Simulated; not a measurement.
# Te4Th2I4, r2SCAN: a self-consistent calculation at fixed positions

Program: an electronic-structure code (development build), plane waves with its own PAW datasets. The cell is disordered. It was generated, and needn't be a real material.

## Input

Lengths are in Å, energies in eV and positions fractional. Keys for the starting density, mixing and convergence are left out.

```yaml
crystal:
  lattice:
    - [6.705406, 0.253965, 0.483217]
    - [-0.642293, 7.087693, -0.245611]
    - [-0.92594, 0.713052, 8.419864]
  atoms:
    - { symbol: Te, position: [0.468139, 0.916346, 0.210746] }
    - { symbol: Te, position: [0.580429, 0.226088, 0.548468] }
    - { symbol: Th, position: [0.242862, 0.660815, 0.763663] }
    - { symbol: Th, position: [0.662826, 0.354227, 0.99776] }
    - { symbol: Te, position: [0.939554, 0.065101, 0.755208] }
    - { symbol: Te, position: [0.887801, 0.817285, 0.075629] }
    - { symbol: I, position: [0.129308, 0.14769, 0.428754] }
    - { symbol: I, position: [0.147546, 0.596546, 0.341749] }
    - { symbol: I, position: [0.769159, 0.78092, 0.494356] }
    - { symbol: I, position: [0.15805, 0.209298, 0.062654] }
kpoints:
  mp_grid: { grid: [3, 3, 2], shift: [0.5, 0.0, 0.0] }
magnetization:
  spin_polarized: false
scf:
  occupations: { method: fermi_dirac, width: 0.0205 }
  lower_state_search: "off"
hamiltonian:
  pseudopotentials: { kind: paw }
  xc: r2scan
basis:
  ecutwfc: 500
```

## Result

- Free energy: -84576.3869 eV per cell, -8457.6387 eV per atom (its zero depends on the PAW datasets)
- Energy extrapolated to zero smearing: -84576.3794 eV per cell
- Valence electrons: 156
- k-points at the start of the run: 10
- Spin: not polarised

Electrons near each atom are the smooth valence density's integral over a sphere (radii in Å: Te 1.40, Th 1.40, I 1.40). The spheres may overlap, only waves up to 11 Å⁻¹ are summed, and the values aren't ionic charges.

| Atom | Electrons |
|---|---|
| Te 1 | 13.94 |
| Te 2 | 13.91 |
| Th 3 | 8.27 |
| Th 4 | 8.29 |
| Te 5 | 13.95 |
| Te 6 | 13.96 |
| I 7 | 15.05 |
| I 8 | 15.07 |
| I 9 | 15.04 |
| I 10 | 15.07 |

Long-wave Fourier components of the smooth valence density, as its integral over the cell times exp(-iG·r), in electrons:

| h k l | d, Å | Re | Im |
|---|---|---|---|
| 0 0 1 | 8.482 | -10.1 | -18.5 |
| 0 1 0 | 7.099 | 26.3 | -2.37 |
| 1 0 0 | 6.714 | 22.7 | -3.46 |
| 0 1 1 | 5.604 | 12.1 | -2.36 |
| 1 0 -1 | 5.346 | 21.1 | -5.19 |
| 0 1 -1 | 5.296 | -11.5 | -1.08 |
| 1 0 1 | 5.186 | -10.7 | -0.13 |
| 1 -1 0 | 5.012 | 19.2 | 5.53 |
| 1 1 0 | 4.754 | -7.94 | 12.9 |
| 1 -1 -1 | 4.441 | 6.57 | -7.32 |
| 0 0 2 | 4.241 | 19.4 | -6.36 |
| 1 -1 1 | 4.199 | 3.59 | 6.23 |
| 1 1 1 | 4.176 | -2.76 | 22.3 |
| 1 1 -1 | 4.118 | 11.2 | -43.9 |

This state isn't known to be the ground state.
